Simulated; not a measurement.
# Pd10In6, LDA: a self-consistent calculation at fixed positions

Program: an electronic-structure code (development build), plane waves with its own PAW datasets. The cell matches entry 1539292 of the Crystallography Open Database, at 1.008 times its volume per atom.

## Input

Lengths are in Å, energies in eV and positions fractional. Keys for the starting density, mixing and convergence are left out.

```yaml
crystal:
  lattice:
    - [11.04801532, 0.0, 0.0]
    - [0.0, 5.61423646, 0.0]
    - [0.0, 0.0, 4.24977649]
  atoms:
    - { symbol: Pd, position: [0.23, 0.09, 0.0] }
    - { symbol: Pd, position: [0.77, 0.91, 0.0] }
    - { symbol: Pd, position: [0.73, 0.41, 0.0] }
    - { symbol: Pd, position: [0.27, 0.59, 0.0] }
    - { symbol: In, position: [0.15, 0.34, 0.5] }
    - { symbol: In, position: [0.85, 0.66, 0.5] }
    - { symbol: In, position: [0.65, 0.16, 0.5] }
    - { symbol: In, position: [0.35, 0.84, 0.5] }
    - { symbol: Pd, position: [0.0, 0.5, 0.0] }
    - { symbol: Pd, position: [0.5, 0.0, 0.0] }
    - { symbol: Pd, position: [0.39, 0.32, 0.5] }
    - { symbol: Pd, position: [0.61, 0.68, 0.5] }
    - { symbol: Pd, position: [0.89, 0.18, 0.5] }
    - { symbol: Pd, position: [0.11, 0.82, 0.5] }
    - { symbol: In, position: [0.0, 0.0, 0.0] }
    - { symbol: In, position: [0.5, 0.5, 0.0] }
kpoints:
  mp_grid: { grid: [2, 3, 4], shift: [0.0, 0.5, 0.5] }
magnetization:
  spin_polarized: false
scf:
  occupations: { method: fermi_dirac }
hamiltonian:
  pseudopotentials: { kind: paw }
  xc: lda
basis:
  ecutwfc: 420
```

## Result

- Free energy: -101197.3364 eV per cell, -6324.8335 eV per atom (its zero depends on the PAW datasets)
- Energy extrapolated to zero smearing: -101197.2267 eV per cell
- Valence electrons: 258
- k-points at the start of the run: 8
- Spin: not polarised

Electrons near each atom are the smooth valence density's integral over a sphere (radii in Å: Pd 1.40, In 1.40). The spheres may overlap, only waves up to 11 Å⁻¹ are summed, and the values aren't ionic charges.

| Atom | Electrons |
|---|---|
| Pd 1 | 17.39 |
| Pd 2 | 17.39 |
| Pd 3 | 17.39 |
| Pd 4 | 17.39 |
| In 5 | 11.66 |
| In 6 | 11.66 |
| In 7 | 11.66 |
| In 8 | 11.66 |
| Pd 9 | 17.27 |
| Pd 10 | 17.27 |
| Pd 11 | 17.39 |
| Pd 12 | 17.39 |
| Pd 13 | 17.39 |
| Pd 14 | 17.39 |
| In 15 | 11.83 |
| In 16 | 11.83 |

Long-wave Fourier components of the smooth valence density, as its integral over the cell times exp(-iG·r), in electrons:

| h k l | d, Å | Re | Im |
|---|---|---|---|
| 2 0 0 | 5.524 | -9.45 | 0.00 |
| 1 1 0 | 5.005 | 3.67 | 0.00 |
| 1 -1 0 | 5.005 | 3.67 | 0.00 |
| 0 0 1 | 4.250 | 9.60 | 0.00 |
| 2 1 0 | 3.938 | 12.3 | 0.00 |
| 2 -1 0 | 3.938 | -12.3 | 0.00 |
| 2 0 1 | 3.368 | -6.40 | 0.00 |
| 2 0 -1 | 3.368 | -6.40 | 0.00 |
| 1 1 1 | 3.240 | -9.40 | 0.00 |
| 1 1 -1 | 3.240 | -9.40 | 0.00 |
| 1 -1 1 | 3.240 | -9.40 | 0.00 |
| 1 -1 -1 | 3.240 | -9.40 | 0.00 |
| 3 1 0 | 3.079 | -17.2 | 0.00 |
| 3 -1 0 | 3.079 | -17.2 | 0.00 |

This state isn't known to be the ground state.
